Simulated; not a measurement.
# FeSnRu2, PBE: a self-consistent calculation at fixed positions

Program: an electronic-structure code (development build), plane waves with its own PAW datasets. The cell is strained, with displaced atoms. It was generated, and needn't be a real material.

## Input

Lengths are in Å, energies in eV and positions fractional. Keys for the starting density, mixing and convergence are left out.

```yaml
crystal:
  lattice:
    - [-0.001336, 3.111874, 3.236412]
    - [3.08836, 0.031917, 3.203159]
    - [3.130401, 3.120662, -0.010124]
  atoms:
    - { symbol: Fe, position: [0.992597, 0.99495, 0.99943] }
    - { symbol: Sn, position: [0.508244, 0.511114, 0.495808] }
    - { symbol: Ru, position: [0.243871, 0.243085, 0.251456] }
    - { symbol: Ru, position: [0.76047, 0.74291, 0.746727] }
kpoints:
  mp_grid: { grid: [5, 5, 5], shift: [0.0, 0.5, 0.5] }
magnetization:
  spin_polarized: false
scf:
  occupations: { method: fermi_dirac }
  lower_state_search: "off"
hamiltonian:
  pseudopotentials: { kind: paw }
  xc: pbe
basis:
  ecutwfc: 420
```

## Result

- Free energy: -22260.8909 eV per cell, -5565.2227 eV per atom (its zero depends on the PAW datasets)
- Energy extrapolated to zero smearing: -22260.7528 eV per cell
- Valence electrons: 62
- k-points at the start of the run: 63
- Spin: not polarised

Electrons near each atom are the smooth valence density's integral over a sphere (radii in Å: Fe 1.40, Sn 1.40, Ru 1.40). The spheres may overlap, only waves up to 11 Å⁻¹ are summed, and the values aren't ionic charges.

| Atom | Electrons |
|---|---|
| Fe 1 | 15.59 |
| Sn 2 | 12.57 |
| Ru 3 | 15.11 |
| Ru 4 | 15.10 |

Long-wave Fourier components of the smooth valence density, as the integral over the cell of the density times exp(-iG·r), in electrons:

| h k l | d, Å | Re | Im |
|---|---|---|---|
| 0 0 1 | 3.654 | 2.82 | -0.21 |
| 1 0 0 | 3.639 | 4.34 | 1.06 |
| 1 1 1 | 3.638 | 2.33 | 1.90 |
| 0 1 0 | 3.588 | 3.18 | 1.05 |
| 1 1 0 | 3.225 | -0.08 | -0.76 |
| 0 1 1 | 3.110 | 0.15 | -0.95 |
| 1 0 1 | 3.100 | 0.15 | 0.53 |
| 1 0 -1 | 2.254 | 29.2 | -0.34 |
| 2 1 1 | 2.243 | 28.9 | 0.62 |
| 0 1 -1 | 2.227 | 28.7 | 0.21 |
| 1 2 1 | 2.223 | 28.5 | 1.15 |
| 1 1 2 | 2.210 | 28.5 | 0.94 |
| 1 -1 0 | 2.181 | 28.0 | -0.52 |
| 2 1 0 | 1.940 | 2.00 | 1.87 |

This state isn't known to be the ground state. Spin polarisation was switched off, and a magnetic state may lie much lower.
